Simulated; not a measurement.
# Sn4B4Y2, r2SCAN: a self-consistent calculation at fixed positions

Program: an electronic-structure code (development build), plane waves with its own PAW datasets. The cell is a known structure type with other elements put in, at an estimated volume. It was generated, and needn't be a real material.

## Input

Lengths are in Å, energies in eV and positions fractional. Keys for the starting density, mixing and convergence are left out.

```yaml
crystal:
  lattice:
    - [6.326703, 0.0, 0.0]
    - [0.0, 6.326703, 0.0]
    - [0.0, 0.0, 4.240013]
  atoms:
    - { symbol: Sn, position: [0.1626, 0.6626, 0.5] }
    - { symbol: Sn, position: [0.3374, 0.1626, 0.5] }
    - { symbol: Sn, position: [0.8374, 0.3374, 0.5] }
    - { symbol: Sn, position: [0.6626, 0.8374, 0.5] }
    - { symbol: B, position: [0.3622, 0.8622, 0.5] }
    - { symbol: B, position: [0.1378, 0.3622, 0.5] }
    - { symbol: B, position: [0.6378, 0.1378, 0.5] }
    - { symbol: B, position: [0.8622, 0.6378, 0.5] }
    - { symbol: "Y", position: [0.0, 0.0, 0.0] }
    - { symbol: "Y", position: [0.5, 0.5, 0.0] }
kpoints:
  mp_grid: { grid: [3, 3, 4], shift: [0.0, 0.0, 0.0] }
magnetization:
  spin_polarized: false
scf:
  occupations: { method: methfessel_paxton, width: 0.0305 }
  lower_state_search: "off"
hamiltonian:
  pseudopotentials: { kind: paw }
  xc: r2scan
basis:
  ecutwfc: 500
```

## Result

- Free energy: -32479.5680 eV per cell, -3247.9568 eV per atom (its zero depends on the PAW datasets)
- Energy extrapolated to zero smearing: -32479.5680 eV per cell
- Valence electrons: 90
- k-points at the start of the run: 9
- Spin: not polarised

Electrons near each atom are the smooth valence density's integral over a sphere (radii in Å: Sn 1.40, B 1.15, Y 1.40). The spheres may overlap, only waves up to 11 Å⁻¹ are summed, and the values aren't ionic charges.

| Atom | Electrons |
|---|---|
| Sn 1 | 13.56 |
| Sn 2 | 13.56 |
| Sn 3 | 13.56 |
| Sn 4 | 13.56 |
| B 5 | 3.87 |
| B 6 | 3.87 |
| B 7 | 3.87 |
| B 8 | 3.87 |
| Y 9 | 8.83 |
| Y 10 | 8.83 |

Long-wave Fourier components of the smooth valence density, as its integral over the cell times exp(-iG·r), in electrons:

| h k l | d, Å | Re | Im |
|---|---|---|---|
| 1 1 0 | 4.474 | -0.67 | 0.00 |
| 1 -1 0 | 4.474 | -0.67 | 0.00 |
| 0 0 1 | 4.240 | -35.8 | 0.00 |
| 0 2 0 | 3.163 | -5.91 | 0.00 |
| 2 0 0 | 3.163 | -5.91 | 0.00 |
| 1 1 1 | 3.077 | 22.4 | 0.00 |
| 1 1 -1 | 3.077 | 22.4 | 0.00 |
| 1 -1 1 | 3.077 | 22.4 | 0.00 |
| 1 -1 -1 | 3.077 | 22.4 | 0.00 |
| 1 2 0 | 2.829 | -19.2 | 0.00 |
| 1 -2 0 | 2.829 | 19.2 | 0.00 |
| 2 1 0 | 2.829 | 19.2 | 0.00 |
| 2 -1 0 | 2.829 | -19.2 | 0.00 |
| 0 2 1 | 2.535 | 22.0 | 0.00 |

This state isn't known to be the ground state.
